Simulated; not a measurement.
# P10Ce2, PBE: a self-consistent calculation at fixed positions

Program: an electronic-structure code (development build), plane waves with its own PAW datasets. The cell matches entry 1533351 of the Crystallography Open Database, at 1.041 times its volume per atom.

## Input

Lengths are in Å, energies in eV and positions fractional. Keys for the starting density, mixing and convergence are left out.

```yaml
crystal:
  lattice:
    - [4.980806, 0.0, 0.0]
    - [0.0, 9.752824, 0.0]
    - [-1.380969, 0.0, 5.416564]
  atoms:
    - { symbol: P, position: [0.8804, 0.0901, 0.5395] }
    - { symbol: P, position: [0.1196, 0.5901, 0.4605] }
    - { symbol: P, position: [0.1196, 0.9099, 0.4605] }
    - { symbol: P, position: [0.8804, 0.4099, 0.5395] }
    - { symbol: Ce, position: [0.4673, 0.25, 0.13389] }
    - { symbol: Ce, position: [0.5327, 0.75, 0.86611] }
    - { symbol: P, position: [0.7918, 0.03809, 0.8947] }
    - { symbol: P, position: [0.2082, 0.53809, 0.1053] }
    - { symbol: P, position: [0.2082, 0.96191, 0.1053] }
    - { symbol: P, position: [0.7918, 0.46191, 0.8947] }
    - { symbol: P, position: [0.2113, 0.25, 0.5806] }
    - { symbol: P, position: [0.7887, 0.75, 0.4194] }
kpoints:
  mp_grid: { grid: [4, 2, 4], shift: [0.5, 0.0, 0.0] }
magnetization:
  spin_polarized: false
scf:
  occupations: { method: fermi_dirac }
  lower_state_search: "off"
hamiltonian:
  pseudopotentials: { kind: paw }
  xc: pbe
basis:
  ecutwfc: 420
```

## Result

- Free energy: -20714.3224 eV per cell, -1726.1935 eV per atom (its zero depends on the PAW datasets)
- Energy extrapolated to zero smearing: -20714.0394 eV per cell
- Valence electrons: 74
- k-points at the start of the run: 16
- Spin: not polarised

Electrons near each atom are the smooth valence density's integral over a sphere (radii in Å: P 1.39, Ce 1.40). The spheres may overlap, only waves up to 11 Å⁻¹ are summed, and the values aren't ionic charges.

| Atom | Electrons |
|---|---|
| P 1 | 4.80 |
| P 2 | 4.80 |
| P 3 | 4.80 |
| P 4 | 4.80 |
| Ce 5 | 9.24 |
| Ce 6 | 9.24 |
| P 7 | 4.64 |
| P 8 | 4.64 |
| P 9 | 4.64 |
| P 10 | 4.64 |
| P 11 | 4.64 |
| P 12 | 4.64 |

Long-wave Fourier components of the smooth valence density, as its integral over the cell times exp(-iG·r), in electrons:

| h k l | d, Å | Re | Im |
|---|---|---|---|
| 0 0 1 | 5.417 | 2.56 | 0.00 |
| 0 2 0 | 4.876 | -5.00 | 0.00 |
| 1 0 0 | 4.826 | -0.89 | 0.00 |
| 0 1 1 | 4.735 | -4.79 | 0.00 |
| 0 1 -1 | 4.735 | 4.79 | 0.00 |
| 1 1 0 | 4.326 | -1.61 | 0.00 |
| 1 -1 0 | 4.326 | 1.61 | 0.00 |
| 1 0 -1 | 4.148 | -7.78 | 0.00 |
| 1 1 -1 | 3.817 | -10.3 | 0.00 |
| 1 -1 -1 | 3.817 | 10.3 | 0.00 |
| 0 2 1 | 3.624 | -0.62 | 0.00 |
| 0 2 -1 | 3.624 | -0.62 | 0.00 |
| 1 2 0 | 3.430 | 14.6 | 0.00 |
| 1 -2 0 | 3.430 | 14.6 | 0.00 |

This state isn't known to be the ground state.
